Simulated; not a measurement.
# ZnCa, PBE: a self-consistent calculation at fixed positions

Program: an electronic-structure code (development build), plane waves with its own PAW datasets. The cell is a known structure type with other elements put in, at an estimated volume. It was generated, and needn't be a real material.

## Input

Lengths are in Å, energies in eV and positions fractional. Keys for the starting density, mixing and convergence are left out.

```yaml
crystal:
  lattice:
    - [1.773009, 3.070937, 0.0]
    - [-1.773009, 3.070937, 0.0]
    - [0.0, 0.0, 3.472398]
  atoms:
    - { symbol: Zn, position: [0.0, 0.0, 0.0] }
    - { symbol: Ca, position: [0.3333, 0.3334, 0.5] }
kpoints:
  mp_grid: { grid: [6, 6, 5], shift: [0.0, 0.0, 0.0] }
magnetization:
  spin_polarized: false
scf:
  occupations: { method: fermi_dirac }
  lower_state_search: "off"
hamiltonian:
  pseudopotentials: { kind: paw }
  xc: pbe
basis:
  ecutwfc: 420
```

## Result

- Free energy: -5134.8830 eV per cell, -2567.4415 eV per atom (its zero depends on the PAW datasets)
- Energy extrapolated to zero smearing: -5134.8656 eV per cell
- Valence electrons: 22
- k-points at the start of the run: 39
- Spin: not polarised

Electrons near each atom are the smooth valence density's integral over a sphere (radii in Å: Zn 1.40, Ca 1.40). The spheres may overlap, only waves up to 11 Å⁻¹ are summed, and the values aren't ionic charges.

| Atom | Electrons |
|---|---|
| Zn 1 | 11.48 |
| Ca 2 | 8.80 |

Long-wave Fourier components of the smooth valence density, as its integral over the cell times exp(-iG·r), in electrons:

| h k l | d, Å | Re | Im |
|---|---|---|---|
| 0 0 1 | 3.472 | 2.79 | 0.00 |
| 0 1 0 | 3.071 | 5.71 | -4.95 |
| 1 0 0 | 3.071 | 5.71 | -4.95 |
| 1 1 0 | 3.071 | 5.71 | 4.95 |
| 0 1 1 | 2.300 | 9.18 | 3.81 |
| 0 1 -1 | 2.300 | 9.18 | 3.81 |
| 1 0 1 | 2.300 | 9.18 | 3.81 |
| 1 0 -1 | 2.300 | 9.18 | 3.81 |
| 1 1 1 | 2.300 | 9.18 | -3.81 |
| 1 1 -1 | 2.300 | 9.18 | -3.81 |
| 1 -1 0 | 1.773 | 8.65 | 0.00 |
| 1 2 0 | 1.773 | 8.65 | 0.00 |
| 2 1 0 | 1.773 | 8.65 | 0.00 |
| 0 0 2 | 1.736 | 8.39 | 0.00 |

This state isn't known to be the ground state.
